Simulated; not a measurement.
# In2Br6, HSE06: a self-consistent calculation at fixed positions

Program: an electronic-structure code (development build), plane waves with its own PAW datasets. The cell is a known structure type with other elements put in, then strained and with its atoms displaced. It was generated, and needn't be a real material.

## Input

Lengths are in Å, energies in eV and positions fractional. Keys for the starting density, mixing and convergence are left out.

```yaml
crystal:
  lattice:
    - [3.215374, 5.539786, 0.003485]
    - [3.196859, -5.529075, -0.030722]
    - [2.125663, -0.014784, -6.069521]
  atoms:
    - { symbol: In, position: [0.171744, 0.818372, 0.536674] }
    - { symbol: In, position: [0.750587, 0.108002, 0.525433] }
    - { symbol: Br, position: [0.570554, 0.9294, 0.259226] }
    - { symbol: Br, position: [0.046512, 0.397346, 0.731575] }
    - { symbol: Br, position: [0.37235, 0.058715, 0.766882] }
    - { symbol: Br, position: [0.912699, 0.595327, 0.252055] }
    - { symbol: Br, position: [0.801364, 0.855597, 0.725528] }
    - { symbol: Br, position: [0.216423, 0.182378, 0.199909] }
kpoints:
  mp_grid: { grid: [2, 2, 2], shift: [0, 0, 0] }
magnetization:
  spin_polarized: false
scf:
  occupations: { method: gaussian, width: 0.0278 }
hamiltonian:
  pseudopotentials: { kind: paw }
  xc: hse06
basis:
  ecutwfc: 420
```

## Result

The hybrid ran on the mesh above. Its free energy and density were then corrected to a 4×4×3 mesh, by adding the change that a PBE run showed between the two meshes.

- Free energy: -27915.8115 eV per cell, -3489.4764 eV per atom (its zero depends on the PAW datasets)
- Valence electrons: 68
- k-points at the start of the run: 8
- Spin: not polarised

Electrons near each atom are the smooth valence density's integral over a sphere (radii in Å: In 1.40, Br 1.40). The spheres may overlap, only waves up to 11 Å⁻¹ are summed, and the values aren't ionic charges.

| Atom | Electrons |
|---|---|
| In 1 | 11.64 |
| In 2 | 12.00 |
| Br 3 | 6.28 |
| Br 4 | 6.25 |
| Br 5 | 6.28 |
| Br 6 | 6.10 |
| Br 7 | 6.59 |
| Br 8 | 6.13 |

Long-wave Fourier components of the smooth valence density, as the integral over the cell of the density times exp(-iG·r), in electrons:

| h k l | d, Å | Re | Im |
|---|---|---|---|
| 0 0 1 | 6.060 | -21.0 | 4.06 |
| 1 -1 0 | 5.534 | -13.5 | -0.92 |
| 1 0 0 | 5.316 | 8.89 | 0.69 |
| 0 1 0 | 5.292 | 18.8 | 2.36 |
| 0 1 1 | 4.742 | -10.5 | -1.10 |
| 1 0 1 | 4.739 | -4.43 | -0.78 |
| 1 -1 -1 | 4.099 | 14.1 | 0.58 |
| 1 -1 1 | 4.074 | 10.1 | -3.43 |
| 1 0 -1 | 3.520 | -4.92 | -5.46 |
| 0 1 -1 | 3.505 | -9.42 | -6.62 |
| 1 1 1 | 3.159 | -15.4 | -3.67 |
| 2 -1 0 | 3.156 | -15.1 | -3.89 |
| 1 -2 0 | 3.142 | -12.1 | 4.10 |
| 0 1 2 | 3.047 | 5.29 | -1.71 |

This state isn't known to be the ground state.
